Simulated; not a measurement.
# CsHgN3O6, PBE: a self-consistent calculation at fixed positions

Program: an electronic-structure code (development build), plane waves with its own PAW datasets. The cell is strained, with displaced atoms. It was generated, and needn't be a real material.

## Input

Lengths are in Å, energies in eV and positions fractional. Keys for the starting density, mixing and convergence are left out.

```yaml
crystal:
  lattice:
    - [5.655197, 0.02417, -0.195271]
    - [0.02417, 5.597019, -0.081378]
    - [-0.195271, -0.081378, 5.641012]
  atoms:
    - { symbol: Cs, position: [0.995079, 0.997359, 0.991502] }
    - { symbol: Hg, position: [0.483161, 0.496636, 0.516037] }
    - { symbol: "N", position: [0.001255, 0.461787, 0.509156] }
    - { symbol: "N", position: [0.50637, 0.99199, 0.522249] }
    - { symbol: "N", position: [0.504955, 0.499096, 0.978893] }
    - { symbol: O, position: [0.00078, 0.198776, 0.465409] }
    - { symbol: O, position: [0.018132, 0.777361, 0.532642] }
    - { symbol: O, position: [0.495809, 0.014982, 0.247073] }
    - { symbol: O, position: [0.497816, 0.999676, 0.770433] }
    - { symbol: O, position: [0.251486, 0.486335, 0.038869] }
    - { symbol: O, position: [0.740349, 0.508318, 0.989996] }
kpoints:
  mp_grid: { grid: [3, 3, 3], shift: [0.0, 0.5, 0.0] }
magnetization:
  spin_polarized: false
scf:
  occupations: { method: fermi_dirac }
  lower_state_search: "off"
hamiltonian:
  pseudopotentials: { kind: paw }
  xc: pbe
basis:
  ecutwfc: 420
```

## Result

- Free energy: -24016.4333 eV per cell, -2183.3121 eV per atom (its zero depends on the PAW datasets)
- Energy extrapolated to zero smearing: -24016.2428 eV per cell
- Valence electrons: 80
- k-points at the start of the run: 14
- Spin: not polarised

Electrons near each atom are the smooth valence density's integral over a sphere (radii in Å: Cs 1.40, Hg 1.40, N 1.02, O 0.95). The spheres may overlap, only waves up to 11 Å⁻¹ are summed, and the values aren't ionic charges.

| Atom | Electrons |
|---|---|
| Cs 1 | 6.71 |
| Hg 2 | 18.38 |
| N 3 | 4.49 |
| N 4 | 4.77 |
| N 5 | 5.05 |
| O 6 | 5.45 |
| O 7 | 5.29 |
| O 8 | 5.37 |
| O 9 | 5.54 |
| O 10 | 5.42 |
| O 11 | 5.65 |

Long-wave Fourier components of the smooth valence density, as its integral over the cell times exp(-iG·r), in electrons:

| h k l | d, Å | Re | Im |
|---|---|---|---|
| 1 0 0 | 5.645 | -15.3 | -2.28 |
| 0 0 1 | 5.629 | -14.4 | 2.38 |
| 0 1 0 | 5.595 | -12.3 | -1.45 |
| 1 0 -1 | 4.131 | 6.57 | 4.49 |
| 0 1 -1 | 4.026 | 7.23 | 1.48 |
| 1 1 0 | 3.988 | 8.64 | 1.56 |
| 1 -1 0 | 3.960 | 9.01 | 1.54 |
| 0 1 1 | 3.913 | 1.86 | -0.30 |
| 1 0 1 | 3.855 | 3.42 | 0.20 |
| 1 1 -1 | 3.365 | -3.29 | -2.53 |
| 1 -1 -1 | 3.283 | -3.98 | -3.23 |
| 1 -1 1 | 3.197 | 0.99 | -1.04 |
| 1 1 1 | 3.153 | -3.83 | 0.47 |
| 2 0 0 | 2.822 | 30.9 | 1.20 |

This state isn't known to be the ground state.
